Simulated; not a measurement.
# O6Li7Sb, a composed functional: a self-consistent calculation at fixed positions

Program: an electronic-structure code (development build), plane waves with its own PAW datasets. The cell is strained, with displaced atoms. It was generated, and needn't be a real material.

## Input

Lengths are in Å, energies in eV and positions fractional. Keys for the starting density, mixing and convergence are left out.

```yaml
crystal:
  lattice:
    - [5.481682, -0.006838, 0.059878]
    - [-2.746763, 4.682026, -0.079691]
    - [0.059773, -3.172628, 5.17443]
  atoms:
    - { symbol: O, position: [0.400315, 0.201389, 0.222377] }
    - { symbol: O, position: [0.074667, 0.468313, 0.227618] }
    - { symbol: O, position: [0.773216, 0.846148, 0.243424] }
    - { symbol: Li, position: [0.467776, 0.614134, 0.354673] }
    - { symbol: Li, position: [0.715623, 0.155465, 0.311709] }
    - { symbol: Li, position: [0.126375, 0.858968, 0.313415] }
    - { symbol: O, position: [0.893897, 0.531455, 0.748842] }
    - { symbol: O, position: [0.238203, 0.110188, 0.717754] }
    - { symbol: O, position: [0.641182, 0.897367, 0.782123] }
    - { symbol: Li, position: [0.548993, 0.467551, 0.66945] }
    - { symbol: Li, position: [0.222026, 0.738071, 0.66502] }
    - { symbol: Li, position: [0.922195, 0.150703, 0.666773] }
    - { symbol: Li, position: [0.687741, 0.370047, 0.021916] }
    - { symbol: Sb, position: [0.010947, 0.01077, 0.998244] }
kpoints:
  mp_grid: { grid: [4, 5, 4], shift: [0.0, 0.0, 0.5] }
magnetization:
  spin_polarized: false
scf:
  occupations: { method: cold, width: 0.0118 }
  lower_state_search: "off"
hamiltonian:
  pseudopotentials: { kind: paw }
  xc: { exchange: { slater: 0.41, b88: 0.59 }, correlation: pbe }
basis:
  ecutwfc: 420
```

## Result

- Free energy: -11198.8278 eV per cell, -799.9163 eV per atom (its zero depends on the PAW datasets)
- Energy extrapolated to zero smearing: -11198.8278 eV per cell
- Valence electrons: 72
- k-points at the start of the run: 40
- Spin: not polarised

Electrons near each atom are the smooth valence density's integral over a sphere (radii in Å: O 0.95, Li 1.40, Sb 1.40). The spheres may overlap, only waves up to 11 Å⁻¹ are summed, and the values aren't ionic charges.

| Atom | Electrons |
|---|---|
| O 1 | 5.70 |
| O 2 | 5.69 |
| O 3 | 5.69 |
| Li 4 | 4.21 |
| Li 5 | 3.99 |
| Li 6 | 4.00 |
| O 7 | 5.72 |
| O 8 | 5.64 |
| O 9 | 5.69 |
| Li 10 | 4.20 |
| Li 11 | 4.16 |
| Li 12 | 3.93 |
| Li 13 | 3.30 |
| Sb 14 | 13.62 |

Long-wave Fourier components of the smooth valence density, as the integral over the cell of the density times exp(-iG·r), in electrons:

| h k l | d, Å | Re | Im |
|---|---|---|---|
| 0 0 1 | 5.139 | 9.37 | -0.31 |
| 1 0 0 | 4.527 | 12.0 | 2.88 |
| 0 1 -1 | 4.503 | 11.5 | -4.72 |
| 1 -1 0 | 4.488 | 11.7 | -2.80 |
| 1 -1 1 | 4.088 | 11.3 | -2.33 |
| 1 0 -1 | 4.014 | 11.0 | 1.62 |
| 0 1 0 | 3.962 | 11.4 | -1.85 |
| 0 1 -2 | 3.006 | 10.1 | -3.69 |
| 1 0 1 | 2.999 | 6.48 | 3.42 |
| 1 -1 -1 | 2.947 | 5.03 | -0.30 |
| 2 -1 0 | 2.740 | -7.75 | -0.25 |
| 1 -2 1 | 2.713 | -5.64 | -0.80 |
| 1 1 -1 | 2.708 | -8.43 | -0.41 |
| 1 -1 2 | 2.619 | 2.69 | -0.84 |

This state isn't known to be the ground state.
